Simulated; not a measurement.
# Pb2F2Cl2, r2SCAN: a self-consistent calculation at fixed positions

Program: an electronic-structure code (development build), plane waves with its own PAW datasets. The cell is strained, with displaced atoms. It was generated, and needn't be a real material.

## Input

Lengths are in Å, energies in eV and positions fractional. Keys for the starting density, mixing and convergence are left out.

```yaml
crystal:
  lattice:
    - [4.062736, -0.035183, -0.092017]
    - [-0.035183, 4.027252, 0.068421]
    - [-0.162228, 0.120627, 7.768882]
  atoms:
    - { symbol: Pb, position: [0.20585, 0.221105, 0.201297] }
    - { symbol: Pb, position: [0.801629, 0.78233, 0.823976] }
    - { symbol: F, position: [0.263336, 0.729199, 0.986459] }
    - { symbol: F, position: [0.73745, 0.255787, 0.009956] }
    - { symbol: Cl, position: [0.241674, 0.225334, 0.625987] }
    - { symbol: Cl, position: [0.772701, 0.687945, 0.321604] }
kpoints:
  mp_grid: { grid: [5, 5, 3], shift: [0.0, 0.0, 0.5] }
magnetization:
  spin_polarized: false
scf:
  occupations: { method: fermi_dirac }
  lower_state_search: "off"
hamiltonian:
  pseudopotentials: { kind: paw }
  xc: r2scan
basis:
  ecutwfc: 500
```

## Result

- Free energy: -27634.2230 eV per cell, -4605.7038 eV per atom (its zero depends on the PAW datasets)
- Energy extrapolated to zero smearing: -27634.2230 eV per cell
- Valence electrons: 56
- k-points at the start of the run: 38
- Spin: not polarised

Electrons near each atom are the smooth valence density's integral over a sphere (radii in Å: Pb 1.40, F 0.96, Cl 1.28). The spheres may overlap, only waves up to 11 Å⁻¹ are summed, and the values aren't ionic charges.

| Atom | Electrons |
|---|---|
| Pb 1 | 11.76 |
| Pb 2 | 11.78 |
| F 3 | 6.73 |
| F 4 | 6.72 |
| Cl 5 | 6.19 |
| Cl 6 | 6.23 |

Long-wave Fourier components of the smooth valence density, as the integral over the cell of the density times exp(-iG·r), in electrons:

| h k l | d, Å | Re | Im |
|---|---|---|---|
| 0 0 1 | 7.760 | 15.5 | -1.75 |
| 1 0 0 | 4.059 | 5.48 | -0.19 |
| 0 1 0 | 4.025 | 1.48 | -0.39 |
| 0 0 2 | 3.880 | -3.97 | 1.25 |
| 1 0 -1 | 3.663 | 8.03 | 2.64 |
| 0 1 1 | 3.621 | -9.44 | 4.50 |
| 1 0 1 | 3.535 | -6.87 | 2.13 |
| 0 1 -1 | 3.527 | 10.3 | 0.47 |
| 1 -1 0 | 2.882 | 9.75 | -1.73 |
| 1 0 -2 | 2.867 | 9.49 | -1.26 |
| 0 1 2 | 2.839 | -18.6 | -1.56 |
| 1 1 0 | 2.835 | -8.04 | -0.58 |
| 1 -1 -1 | 2.750 | -8.51 | 1.96 |
| 0 1 -2 | 2.750 | 14.0 | 0.79 |

This state isn't known to be the ground state.
